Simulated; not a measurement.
# Ca3Se2O8, PBE: a self-consistent calculation at fixed positions

Program: an electronic-structure code (development build), plane waves with its own PAW datasets. The cell is a known structure type with other elements put in, then strained and with its atoms displaced. It was generated, and needn't be a real material.

## Input

Lengths are in Å, energies in eV and positions fractional. Keys for the starting density, mixing and convergence are left out.

```yaml
crystal:
  lattice:
    - [5.503184, 0.063435, -0.023838]
    - [-2.696656, 4.749363, 0.00878]
    - [-2.761549, 1.557677, 6.559176]
  atoms:
    - { symbol: Ca, position: [0.018645, 0.014587, 0.997516] }
    - { symbol: Ca, position: [0.195996, 0.787947, 0.608843] }
    - { symbol: Ca, position: [0.799249, 0.219847, 0.378793] }
    - { symbol: Se, position: [0.413026, 0.626155, 0.192023] }
    - { symbol: Se, position: [0.566423, 0.379358, 0.772372] }
    - { symbol: O, position: [0.309089, 0.67105, 0.977247] }
    - { symbol: O, position: [0.682702, 0.338211, 0.032458] }
    - { symbol: O, position: [0.290605, 0.760357, 0.291555] }
    - { symbol: O, position: [0.278104, 0.232839, 0.311479] }
    - { symbol: O, position: [0.740759, 0.715024, 0.296889] }
    - { symbol: O, position: [0.739528, 0.251654, 0.702499] }
    - { symbol: O, position: [0.255139, 0.257686, 0.716756] }
    - { symbol: O, position: [0.719526, 0.751129, 0.701101] }
kpoints:
  mp_grid: { grid: [4, 4, 3], shift: [0.5, 0.0, 0.5] }
magnetization:
  spin_polarized: false
scf:
  occupations: { method: fermi_dirac }
  lower_state_search: "off"
hamiltonian:
  pseudopotentials: { kind: paw }
  xc: pbe
basis:
  ecutwfc: 420
```

## Result

- Free energy: -20923.1210 eV per cell, -1609.4708 eV per atom (its zero depends on the PAW datasets)
- Energy extrapolated to zero smearing: -20923.0437 eV per cell
- Valence electrons: 110
- k-points at the start of the run: 24
- Spin: not polarised

Electrons near each atom are the smooth valence density's integral over a sphere (radii in Å: Ca 1.40, Se 1.40, O 0.95). The spheres may overlap, only waves up to 11 Å⁻¹ are summed, and the values aren't ionic charges.

| Atom | Electrons |
|---|---|
| Ca 1 | 8.37 |
| Ca 2 | 8.38 |
| Ca 3 | 8.40 |
| Se 4 | 19.34 |
| Se 5 | 18.69 |
| O 6 | 6.25 |
| O 7 | 5.76 |
| O 8 | 5.82 |
| O 9 | 5.65 |
| O 10 | 5.93 |
| O 11 | 5.77 |
| O 12 | 6.16 |
| O 13 | 5.74 |

Long-wave Fourier components of the smooth valence density, as its integral over the cell times exp(-iG·r), in electrons:

| h k l | d, Å | Re | Im |
|---|---|---|---|
| 0 0 1 | 6.548 | 4.19 | 0.26 |
| 1 0 0 | 4.669 | -19.3 | -2.09 |
| 0 1 0 | 4.646 | -13.9 | -0.54 |
| 1 -1 -1 | 4.598 | -16.2 | -0.14 |
| 1 0 -1 | 4.339 | 5.79 | -2.44 |
| 0 1 1 | 4.296 | 11.7 | 0.99 |
| 1 -1 0 | 4.244 | 6.55 | -1.09 |
| 0 1 -1 | 3.427 | -19.8 | 1.61 |
| 1 0 1 | 3.425 | -13.9 | -2.37 |
| 1 -1 -2 | 3.416 | -16.9 | 0.15 |
| 0 0 2 | 3.274 | -26.3 | -3.60 |
| 1 0 -2 | 3.057 | 28.4 | -4.87 |
| 0 1 2 | 3.034 | 27.0 | 4.98 |
| 1 -1 1 | 3.010 | 26.3 | 5.24 |

This state isn't known to be the ground state.
